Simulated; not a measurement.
# Zn6As4, PBE: a self-consistent calculation at fixed positions

Program: an electronic-structure code (development build), plane waves with its own PAW datasets. The cell is strained, with displaced atoms. It was generated, and needn't be a real material.

## Input

Lengths are in Å, energies in eV and positions fractional. Keys for the starting density, mixing and convergence are left out.

```yaml
crystal:
  lattice:
    - [5.863918, -0.030259, -0.001834]
    - [-0.030259, 5.923789, -0.039111]
    - [-0.001834, -0.039111, 5.667836]
  atoms:
    - { symbol: Zn, position: [0.007426, 0.498285, 0.506189] }
    - { symbol: Zn, position: [0.002162, 0.501243, 0.995014] }
    - { symbol: Zn, position: [0.503273, 0.004837, 0.499845] }
    - { symbol: Zn, position: [0.997249, 0.994475, 0.499157] }
    - { symbol: Zn, position: [0.499018, 0.997151, 0.007152] }
    - { symbol: Zn, position: [0.500062, 0.497262, 0.002332] }
    - { symbol: As, position: [0.256492, 0.256221, 0.254648] }
    - { symbol: As, position: [0.254245, 0.755491, 0.751485] }
    - { symbol: As, position: [0.751024, 0.75085, 0.24551] }
    - { symbol: As, position: [0.745489, 0.251598, 0.749668] }
kpoints:
  mp_grid: { grid: [3, 3, 3], shift: [0.5, 0.5, 0.5] }
magnetization:
  spin_polarized: false
scf:
  occupations: { method: fermi_dirac, width: 0.0779 }
  lower_state_search: "off"
hamiltonian:
  pseudopotentials: { kind: paw }
  xc: pbe
basis:
  ecutwfc: 420
```

## Result

- Free energy: -39338.2537 eV per cell, -3933.8254 eV per atom (its zero depends on the PAW datasets)
- Energy extrapolated to zero smearing: -39338.2262 eV per cell
- Valence electrons: 132
- k-points at the start of the run: 14
- Spin: not polarised

Electrons near each atom are the smooth valence density's integral over a sphere (radii in Å: Zn 1.40, As 1.40). The spheres may overlap, only waves up to 11 Å⁻¹ are summed, and the values aren't ionic charges.

| Atom | Electrons |
|---|---|
| Zn 1 | 11.32 |
| Zn 2 | 11.33 |
| Zn 3 | 11.36 |
| Zn 4 | 11.29 |
| Zn 5 | 11.35 |
| Zn 6 | 11.34 |
| As 7 | 14.27 |
| As 8 | 14.28 |
| As 9 | 14.27 |
| As 10 | 14.28 |

Long-wave Fourier components of the smooth valence density, as its integral over the cell times exp(-iG·r), in electrons:

| h k l | d, Å | Re | Im |
|---|---|---|---|
| 0 1 0 | 5.923 | -0.13 | 0.02 |
| 1 0 0 | 5.864 | -1.21 | -0.29 |
| 0 0 1 | 5.668 | 0.08 | 0.06 |
| 1 -1 0 | 4.189 | -19.3 | -0.29 |
| 1 1 0 | 4.146 | -19.2 | 2.06 |
| 0 1 -1 | 4.123 | -19.2 | 1.30 |
| 1 0 -1 | 4.077 | -19.1 | -0.52 |
| 1 0 1 | 4.074 | -19.1 | 1.41 |
| 0 1 1 | 4.068 | -19.1 | 0.61 |
| 1 -1 1 | 3.383 | 0.36 | -44.0 |
| 1 1 -1 | 3.362 | -1.34 | -43.9 |
| 1 -1 -1 | 3.354 | -0.55 | 43.3 |
| 1 1 1 | 3.330 | 1.51 | 41.4 |
| 0 2 0 | 2.962 | 10.2 | 2.49 |

This state isn't known to be the ground state.
